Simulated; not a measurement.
# Ge4Ce2C4, a composed functional: a self-consistent calculation at fixed positions

Program: an electronic-structure code (development build), plane waves with its own PAW datasets. The cell is a known structure type with other elements put in, at an estimated volume. It was generated, and needn't be a real material.

## Input

Lengths are in Å, energies in eV and positions fractional. Keys for the starting density, mixing and convergence are left out.

```yaml
crystal:
  lattice:
    - [6.05016939, 0.0, 0.0]
    - [0.0, 6.05016939, 0.0]
    - [0.0, 0.0, 4.33253337]
  atoms:
    - { symbol: Ge, position: [0.3608, 0.8608, 0.5] }
    - { symbol: Ge, position: [0.1392, 0.3608, 0.5] }
    - { symbol: Ge, position: [0.6392, 0.1392, 0.5] }
    - { symbol: Ge, position: [0.8608, 0.6392, 0.5] }
    - { symbol: Ce, position: [0.0, 0.0, 0.0] }
    - { symbol: Ce, position: [0.5, 0.5, 0.0] }
    - { symbol: C, position: [0.1605, 0.6605, 0.5] }
    - { symbol: C, position: [0.3395, 0.1605, 0.5] }
    - { symbol: C, position: [0.8395, 0.3395, 0.5] }
    - { symbol: C, position: [0.6605, 0.8395, 0.5] }
kpoints:
  mp_grid: { grid: [3, 3, 4], shift: [0.0, 0.0, 0.0] }
magnetization:
  spin_polarized: false
scf:
  occupations: { method: fermi_dirac }
  lower_state_search: "off"
hamiltonian:
  pseudopotentials: { kind: paw }
  xc: { exchange: pbe, correlation: pbe }
basis:
  ecutwfc: 420
```

## Result

- Free energy: -31323.8861 eV per cell, -3132.3886 eV per atom (its zero depends on the PAW datasets)
- Energy extrapolated to zero smearing: -31323.6292 eV per cell
- Valence electrons: 96
- k-points at the start of the run: 9
- Spin: not polarised

Electrons near each atom are the smooth valence density's integral over a sphere (radii in Å: Ge 1.40, Ce 1.40, C 1.06). The spheres may overlap, only waves up to 11 Å⁻¹ are summed, and the values aren't ionic charges.

| Atom | Electrons |
|---|---|
| Ge 1 | 14.51 |
| Ge 2 | 14.51 |
| Ge 3 | 14.51 |
| Ge 4 | 14.51 |
| Ce 5 | 9.41 |
| Ce 6 | 9.41 |
| C 7 | 4.32 |
| C 8 | 4.32 |
| C 9 | 4.32 |
| C 10 | 4.32 |

Long-wave Fourier components of the smooth valence density, as its integral over the cell times exp(-iG·r), in electrons:

| h k l | d, Å | Re | Im |
|---|---|---|---|
| 0 0 1 | 4.332 | -43.4 | 0.00 |
| 1 1 0 | 4.278 | -7.93 | 0.00 |
| 1 -1 0 | 4.278 | -7.93 | 0.00 |
| 1 1 1 | 3.044 | 28.2 | 0.00 |
| 1 1 -1 | 3.044 | 28.2 | 0.00 |
| 1 -1 1 | 3.044 | 28.2 | 0.00 |
| 1 -1 -1 | 3.044 | 28.2 | 0.00 |
| 0 2 0 | 3.025 | -1.85 | 0.00 |
| 2 0 0 | 3.025 | -1.85 | 0.00 |
| 1 2 0 | 2.706 | 20.8 | 0.00 |
| 1 -2 0 | 2.706 | -20.8 | 0.00 |
| 2 1 0 | 2.706 | -20.8 | 0.00 |
| 2 -1 0 | 2.706 | 20.8 | 0.00 |
| 0 2 1 | 2.480 | 15.7 | 0.00 |

This state isn't known to be the ground state.
